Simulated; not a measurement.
# CdK4P2, r2SCAN: a self-consistent calculation at fixed positions

Program: an electronic-structure code (development build), plane waves with its own PAW datasets. The cell is a known structure type with other elements put in, at an estimated volume, with no exact symmetry. It was generated, and needn't be a real material.

## Input

Lengths are in Å, energies in eV and positions fractional. Keys for the starting density, mixing and convergence are left out.

```yaml
crystal:
  lattice:
    - [3.01162292, 5.60096039, -0.08928252]
    - [-3.24722237, 5.73698314, -0.00765843]
    - [-3.29792476, 1.86905032, 10.59916597]
  atoms:
    - { symbol: Cd, position: [0.021895, 0.036688, 0.014316] }
    - { symbol: K, position: [0.378299, 0.220319, 0.178827] }
    - { symbol: K, position: [0.624555, 0.796469, 0.831558] }
    - { symbol: P, position: [0.101064, 0.772519, 0.259118] }
    - { symbol: P, position: [0.891923, 0.233241, 0.721989] }
    - { symbol: K, position: [0.20133, 0.592336, 0.641825] }
    - { symbol: K, position: [0.790599, 0.393735, 0.399975] }
kpoints:
  mp_grid: { grid: [4, 4, 2], shift: [0.5, 0.0, 0.0] }
magnetization:
  spin_polarized: false
scf:
  occupations: { method: fermi_dirac }
  lower_state_search: "off"
hamiltonian:
  pseudopotentials: { kind: paw }
  xc: r2scan
basis:
  ecutwfc: 500
```

## Result

- Free energy: -15957.2885 eV per cell, -2279.6126 eV per atom (its zero depends on the PAW datasets)
- Energy extrapolated to zero smearing: -15957.2797 eV per cell
- Valence electrons: 66
- k-points at the start of the run: 16
- Spin: not polarised

Electrons near each atom are the smooth valence density's integral over a sphere (radii in Å: Cd 1.40, K 1.40, P 1.39). The spheres may overlap, only waves up to 11 Å⁻¹ are summed, and the values aren't ionic charges.

| Atom | Electrons |
|---|---|
| Cd 1 | 18.58 |
| K 2 | 7.79 |
| K 3 | 7.78 |
| P 4 | 4.08 |
| P 5 | 4.03 |
| K 6 | 7.79 |
| K 7 | 7.79 |

Long-wave Fourier components of the smooth valence density, as the integral over the cell of the density times exp(-iG·r), in electrons:

| h k l | d, Å | Re | Im |
|---|---|---|---|
| 0 0 1 | 10.571 | 13.7 | -0.43 |
| 1 1 0 | 5.593 | 14.8 | -5.27 |
| 0 1 1 | 5.506 | 16.4 | -4.52 |
| 1 1 1 | 5.304 | 8.96 | -6.65 |
| 0 0 2 | 5.285 | 1.72 | -3.73 |
| 1 0 0 | 5.276 | 17.1 | -2.03 |
| 0 1 0 | 5.237 | 9.70 | -4.62 |
| 1 0 -1 | 5.141 | 13.2 | -2.76 |
| 1 1 -1 | 4.648 | 4.23 | -2.81 |
| 0 1 2 | 4.592 | 7.54 | -6.90 |
| 1 0 1 | 4.389 | 4.93 | -4.14 |
| 1 1 2 | 4.188 | 31.9 | -12.7 |
| 1 0 -2 | 4.165 | 34.6 | 5.40 |
| 0 1 -1 | 4.159 | 34.2 | 0.16 |

This state isn't known to be the ground state.
